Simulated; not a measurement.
# Er3S3I3, r2SCAN +U: a self-consistent calculation at fixed positions

Program: an electronic-structure code (development build), plane waves with its own PAW datasets. The cell is a known structure type with other elements put in, at an estimated volume. It was generated, and needn't be a real material.

## Input

Lengths are in Å, energies in eV and positions fractional. Keys for the starting density, mixing and convergence are left out.

```yaml
crystal:
  lattice:
    - [5.262286, 9.114542, 0.0]
    - [-5.262286, 9.114542, 0.0]
    - [0.0, 0.0, 4.09632]
  atoms:
    - { symbol: Er, position: [0.814, 0.365, 0.5], spin: 3.0 }
    - { symbol: Er, position: [0.365, 0.821, 0.5], spin: -3.0 }
    - { symbol: Er, position: [0.821, 0.814, 0.5], spin: -3.0 }
    - { symbol: S, position: [0.184, 0.184, 0.5] }
    - { symbol: S, position: [0.184, 0.632, 0.5] }
    - { symbol: S, position: [0.632, 0.184, 0.5] }
    - { symbol: I, position: [0.517, 0.981, 0.0] }
    - { symbol: I, position: [0.981, 0.502, 0.0] }
    - { symbol: I, position: [0.502, 0.517, 0.0] }
kpoints:
  mp_grid: { grid: [2, 2, 5], shift: [0.0, 0.0, 0.0] }
magnetization:
  spin_polarized: true
scf:
  occupations: { method: fermi_dirac }
hamiltonian:
  pseudopotentials: { kind: paw }
  xc: r2scan
  hubbard:
    sites: [{ species: Er, l: f, u_eff: 4.78 }]
    projectors: all-electron-ortho-atomic
basis:
  ecutwfc: 500
```

## Result

- Free energy: -61602.0468 eV per cell, -6844.6719 eV per atom (its zero depends on the PAW datasets)
- Energy extrapolated to zero smearing: -61601.9162 eV per cell
- Valence electrons: 135
- k-points at the start of the run: 12 (the crystal's symmetry wasn't imposed)
- Spin: collinear
- Total spin moment of the cell: about -1.8 μB

Electrons near each atom are the smooth valence density's integral over a sphere (radii in Å: Er 1.40, S 1.32, I 1.40). The spheres may overlap, only waves up to 11 Å⁻¹ are summed, and the values aren't ionic charges. The spin moments are the program's own, from other spheres that don't overlap.

| Atom | Electrons | Spin moment, μB |
|---|---|---|
| Er 1 | 19.63 | 2.48 |
| Er 2 | 19.47 | -3.15 |
| Er 3 | 19.62 | -2.57 |
| S 4 | 4.97 | 0.51 |
| S 5 | 4.97 | 0.52 |
| S 6 | 4.98 | 0.52 |
| I 7 | 15.00 | 0.04 |
| I 8 | 15.01 | 0.01 |
| I 9 | 15.00 | 0.02 |

Long-wave Fourier components of the smooth valence density, as the integral over the cell of the density times exp(-iG·r), in electrons:

| h k l | d, Å | Re | Im |
|---|---|---|---|
| 0 1 0 | 9.114 | -11.9 | 19.5 |
| 1 0 0 | 9.114 | -11.9 | 19.5 |
| 1 1 0 | 9.114 | -11.9 | -19.5 |
| 1 -1 0 | 5.262 | -34.6 | 0.99 |
| 1 2 0 | 5.262 | -34.6 | 1.04 |
| 2 1 0 | 5.262 | -34.6 | -1.08 |
| 0 2 0 | 4.557 | 7.50 | 32.9 |
| 2 0 0 | 4.557 | 7.41 | 32.8 |
| 2 2 0 | 4.557 | 7.48 | -32.9 |
| 0 0 1 | 4.096 | -24.8 | 0.00 |
| 0 1 1 | 3.736 | -15.1 | -10.3 |
| 0 1 -1 | 3.736 | -15.0 | -10.3 |
| 1 0 1 | 3.736 | -15.3 | -10.6 |
| 1 0 -1 | 3.736 | -15.3 | -10.6 |

This state isn't known to be the ground state. An open f shell has many self-consistent states, and a run often ends in a higher one.
